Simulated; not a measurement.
# La2Ca2Si2, a composed functional: a self-consistent calculation at fixed positions

Program: an electronic-structure code (development build), plane waves with its own PAW datasets. The cell is a known structure type with other elements put in, at an estimated volume. It was generated, and needn't be a real material.

## Input

Lengths are in Å, energies in eV and positions fractional. Keys for the starting density, mixing and convergence are left out.

```yaml
crystal:
  lattice:
    - [4.630272, 0.0, 0.0]
    - [-2.315136, 4.009935, 0.0]
    - [0.0, 0.0, 8.852342]
  atoms:
    - { symbol: La, position: [0.0, 0.0, 0.0] }
    - { symbol: La, position: [0.0, 0.0, 0.5] }
    - { symbol: Ca, position: [0.3333, 0.6667, 0.25] }
    - { symbol: Ca, position: [0.6666, 0.3333, 0.75] }
    - { symbol: Si, position: [0.3333, 0.6667, 0.75] }
    - { symbol: Si, position: [0.6666, 0.3333, 0.25] }
kpoints:
  mp_grid: { grid: [3, 3, 1], shift: [0, 0, 0] }
magnetization:
  spin_polarized: false
scf:
  occupations: { method: fermi_dirac }
hamiltonian:
  pseudopotentials: { kind: paw }
  xc:
    exchange: pbe
    correlation: pbe
    exx: { coeff: 0.35, omega: 0.178 }
basis:
  ecutwfc: 420
```

## Result

The hybrid ran on the mesh above. Its free energy and density were then corrected to a 5×5×2 mesh, by adding the change that a PBE run showed between the two meshes.

- Free energy: -17422.7750 eV per cell, -2903.7958 eV per atom (its zero depends on the PAW datasets)
- Valence electrons: 50
- k-points at the start of the run: 4
- Spin: not polarised

Electrons near each atom are the smooth valence density's integral over a sphere (radii in Å: La 1.40, Ca 1.40, Si 1.40). The spheres may overlap, only waves up to 11 Å⁻¹ are summed, and the values aren't ionic charges.

| Atom | Electrons |
|---|---|
| La 1 | 8.11 |
| La 2 | 8.11 |
| Ca 3 | 8.67 |
| Ca 4 | 8.67 |
| Si 5 | 3.32 |
| Si 6 | 3.32 |

Long-wave Fourier components of the smooth valence density, as its integral over the cell times exp(-iG·r), in electrons:

| h k l | d, Å | Re | Im |
|---|---|---|---|
| 0 0 2 | 4.426 | -6.56 | 0.00 |
| 0 1 0 | 4.010 | 2.84 | 0.00 |
| 1 0 0 | 4.010 | 2.83 | 0.00 |
| 1 -1 0 | 4.010 | 2.83 | 0.00 |
| 0 1 1 | 3.653 | 8.01 | 0.00 |
| 0 1 -1 | 3.653 | -8.01 | 0.00 |
| 1 0 1 | 3.653 | -8.01 | 0.00 |
| 1 0 -1 | 3.653 | 8.01 | 0.00 |
| 1 -1 1 | 3.653 | 8.01 | 0.00 |
| 1 -1 -1 | 3.653 | -8.01 | 0.00 |
| 0 1 2 | 2.972 | 14.2 | 0.00 |
| 0 1 -2 | 2.972 | 14.2 | 0.00 |
| 1 0 2 | 2.972 | 14.2 | 0.00 |
| 1 0 -2 | 2.972 | 14.2 | 0.00 |

This state isn't known to be the ground state.
